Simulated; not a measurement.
# SbNiTm, PBE: a self-consistent calculation at fixed positions

Program: an electronic-structure code (development build), plane waves with its own PAW datasets. The cell is a known structure type with other elements put in, then strained and with its atoms displaced. It was generated, and needn't be a real material.

## Input

Lengths are in Å, energies in eV and positions fractional. Keys for the starting density, mixing and convergence are left out.

```yaml
crystal:
  lattice:
    - [-0.019826, 3.124685, 2.969626]
    - [3.08046, -0.017479, 2.967279]
    - [3.172907, 3.214785, -0.109926]
  atoms:
    - { symbol: Sb, position: [0.000292, 0.915997, 0.002348] }
    - { symbol: Ni, position: [0.264359, 0.227875, 0.230062] }
    - { symbol: Tm, position: [0.432734, 0.518335, 0.475451] }
kpoints:
  mp_grid: { grid: [5, 5, 5], shift: [0.5, 0.0, 0.0] }
magnetization:
  spin_polarized: false
scf:
  occupations: { method: fermi_dirac }
  lower_state_search: "off"
hamiltonian:
  pseudopotentials: { kind: paw }
  xc: pbe
basis:
  ecutwfc: 420
```

## Result

- Free energy: -25236.9525 eV per cell, -8412.3175 eV per atom (its zero depends on the PAW datasets)
- Energy extrapolated to zero smearing: -25236.7401 eV per cell
- Valence electrons: 56
- k-points at the start of the run: 63
- Spin: not polarised

Electrons near each atom are the smooth valence density's integral over a sphere (radii in Å: Sb 1.40, Ni 1.38, Tm 1.40). The spheres may overlap, only waves up to 11 Å⁻¹ are summed, and the values aren't ionic charges.

| Atom | Electrons |
|---|---|
| Sb 1 | 13.34 |
| Ni 2 | 17.93 |
| Tm 3 | 21.15 |

Long-wave Fourier components of the smooth valence density, as its integral over the cell times exp(-iG·r), in electrons:

| h k l | d, Å | Re | Im |
|---|---|---|---|
| 0 0 1 | 3.705 | -5.09 | -17.7 |
| 1 0 0 | 3.567 | -6.96 | -21.8 |
| 0 1 0 | 3.561 | -6.33 | -7.46 |
| 1 1 1 | 3.531 | -9.12 | 11.7 |
| 1 0 1 | 3.176 | 8.94 | 8.24 |
| 0 1 1 | 3.134 | 10.7 | 1.53 |
| 1 1 0 | 3.021 | 9.13 | 8.61 |
| 1 1 2 | 2.256 | 27.4 | 14.0 |
| 0 1 -1 | 2.227 | 29.3 | 0.15 |
| 1 0 -1 | 2.215 | 29.9 | 1.05 |
| 1 -1 0 | 2.207 | 27.5 | 0.65 |
| 2 1 1 | 2.153 | 24.5 | 13.6 |
| 1 2 1 | 2.137 | 25.3 | 13.0 |
| 1 0 2 | 1.942 | -4.39 | 2.33 |

This state isn't known to be the ground state.
